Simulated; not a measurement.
# O4Bi2K2, a composed functional: a self-consistent calculation at fixed positions

Program: an electronic-structure code (development build), plane waves with its own PAW datasets. The cell matches entry 1528047 of the Crystallography Open Database, at 0.980 times its volume per atom.

## Input

Lengths are in Å, energies in eV and positions fractional. Keys for the starting density, mixing and convergence are left out.

```yaml
crystal:
  lattice:
    - [3.88607441, 3.92182669, 0.0]
    - [3.88607441, -3.92182669, 0.0]
    - [3.39334838, 0.0, -4.86424691]
  atoms:
    - { symbol: O, position: [0.538, 0.906, 0.726] }
    - { symbol: O, position: [0.094, 0.462, 0.774] }
    - { symbol: O, position: [0.462, 0.094, 0.274] }
    - { symbol: O, position: [0.906, 0.538, 0.226] }
    - { symbol: Bi, position: [0.1447, 0.8553, 0.75] }
    - { symbol: Bi, position: [0.8553, 0.1447, 0.25] }
    - { symbol: K, position: [0.6166, 0.3834, 0.75] }
    - { symbol: K, position: [0.3834, 0.6166, 0.25] }
kpoints:
  mp_grid: { grid: [4, 4, 4], shift: [0.5, 0.5, 0.0] }
magnetization:
  spin_polarized: false
scf:
  occupations: { method: gaussian, width: 0.0305 }
  lower_state_search: "off"
hamiltonian:
  pseudopotentials: { kind: paw }
  xc:
    exchange: { pbe: { weight: 1.0, kappa: 1.07, mu: 0.2351 } }
    correlation: lyp
basis:
  ecutwfc: 420
```

## Result

- Free energy: -30204.8565 eV per cell, -3775.6071 eV per atom (its zero depends on the PAW datasets)
- Energy extrapolated to zero smearing: -30204.8565 eV per cell
- Valence electrons: 72
- k-points at the start of the run: 22
- Spin: not polarised

Electrons near each atom are the smooth valence density's integral over a sphere (radii in Å: O 0.95, Bi 1.40, K 1.40). The spheres may overlap, only waves up to 11 Å⁻¹ are summed, and the values aren't ionic charges.

| Atom | Electrons |
|---|---|
| O 1 | 5.63 |
| O 2 | 5.63 |
| O 3 | 5.63 |
| O 4 | 5.63 |
| Bi 5 | 12.81 |
| Bi 6 | 12.81 |
| K 7 | 7.92 |
| K 8 | 7.92 |

Long-wave Fourier components of the smooth valence density, as its integral over the cell times exp(-iG·r), in electrons:

| h k l | d, Å | Re | Im |
|---|---|---|---|
| 1 0 0 | 4.947 | 1.92 | 0.00 |
| 0 1 0 | 4.947 | 1.92 | 0.00 |
| 1 0 1 | 4.651 | 14.5 | 0.00 |
| 0 1 1 | 4.651 | -14.5 | 0.00 |
| 1 -1 0 | 3.922 | -17.4 | 0.00 |
| 1 1 0 | 3.187 | 9.41 | 0.00 |
| 1 -1 1 | 3.053 | 12.3 | 0.00 |
| 1 -1 -1 | 3.053 | -12.3 | 0.00 |
| 1 1 2 | 2.888 | -10.9 | 0.00 |
| 1 0 -1 | 2.886 | -5.76 | 0.00 |
| 0 1 -1 | 2.886 | 5.76 | 0.00 |
| 0 2 1 | 2.753 | -34.3 | 0.00 |
| 2 0 1 | 2.753 | 34.3 | 0.00 |
| 0 1 2 | 2.711 | 1.17 | 0.00 |

This state isn't known to be the ground state.
